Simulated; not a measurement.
# Be8Fe4, PBE: a self-consistent calculation at fixed positions

Program: an electronic-structure code (development build), plane waves with its own PAW datasets. The cell is strained, with displaced atoms. It was generated, and needn't be a real material.

## Input

Lengths are in Å, energies in eV and positions fractional. Keys for the starting density, mixing and convergence are left out.

```yaml
crystal:
  lattice:
    - [4.25369, 0.019486, -0.02181]
    - [-2.109969, 3.631493, 0.01154]
    - [-0.035486, 0.001193, 7.134264]
  atoms:
    - { symbol: Be, position: [0.806793, 0.670591, 0.239215] }
    - { symbol: Be, position: [0.160572, 0.82326, 0.741851] }
    - { symbol: Be, position: [0.245648, 0.104153, 0.24637] }
    - { symbol: Be, position: [0.19074, 0.382396, 0.748154] }
    - { symbol: Be, position: [0.835138, 0.19774, 0.241144] }
    - { symbol: Be, position: [0.613924, 0.817645, 0.770094] }
    - { symbol: Be, position: [0.02564, 0.992331, 0.007446] }
    - { symbol: Be, position: [0.959163, 0.002628, 0.510742] }
    - { symbol: Fe, position: [0.304122, 0.653213, 0.095608] }
    - { symbol: Fe, position: [0.693398, 0.29934, 0.559312] }
    - { symbol: Fe, position: [0.345279, 0.657649, 0.447962] }
    - { symbol: Fe, position: [0.590398, 0.278092, 0.912323] }
kpoints:
  mp_grid: { grid: [5, 5, 3], shift: [0.0, 0.5, 0.0] }
magnetization:
  spin_polarized: false
scf:
  occupations: { method: fermi_dirac }
  lower_state_search: "off"
hamiltonian:
  pseudopotentials: { kind: paw }
  xc: pbe
basis:
  ecutwfc: 420
```

## Result

- Free energy: -18663.2275 eV per cell, -1555.2690 eV per atom (its zero depends on the PAW datasets)
- Energy extrapolated to zero smearing: -18662.9867 eV per cell
- Valence electrons: 80
- k-points at the start of the run: 38
- Spin: not polarised

Electrons near each atom are the smooth valence density's integral over a sphere (radii in Å: Be 1.31, Fe 1.40). The spheres may overlap, only waves up to 11 Å⁻¹ are summed, and the values aren't ionic charges.

| Atom | Electrons |
|---|---|
| Be 1 | 2.51 |
| Be 2 | 2.54 |
| Be 3 | 2.60 |
| Be 4 | 2.56 |
| Be 5 | 2.48 |
| Be 6 | 2.56 |
| Be 7 | 2.49 |
| Be 8 | 2.47 |
| Fe 9 | 15.92 |
| Fe 10 | 15.92 |
| Fe 11 | 15.90 |
| Fe 12 | 15.89 |

Long-wave Fourier components of the smooth valence density, as its integral over the cell times exp(-iG·r), in electrons:

| h k l | d, Å | Re | Im |
|---|---|---|---|
| 0 0 1 | 7.134 | -2.65 | 0.04 |
| 1 0 0 | 3.688 | -23.7 | -4.03 |
| 1 -1 0 | 3.658 | -24.5 | 2.82 |
| 0 1 0 | 3.641 | -17.6 | -3.07 |
| 0 0 2 | 3.567 | 25.6 | -1.80 |
| 1 0 -1 | 3.287 | 13.9 | -2.08 |
| 1 -1 -1 | 3.267 | -12.6 | -4.51 |
| 1 0 1 | 3.264 | -17.2 | -8.21 |
| 0 1 1 | 3.244 | 20.0 | 2.42 |
| 1 -1 1 | 3.243 | 19.6 | -6.20 |
| 0 1 -1 | 3.243 | -15.5 | -3.81 |
| 1 0 -2 | 2.575 | -9.82 | 5.59 |
| 1 -1 -2 | 2.565 | -18.7 | -3.65 |
| 1 0 2 | 2.553 | -14.4 | -6.40 |

This state isn't known to be the ground state.
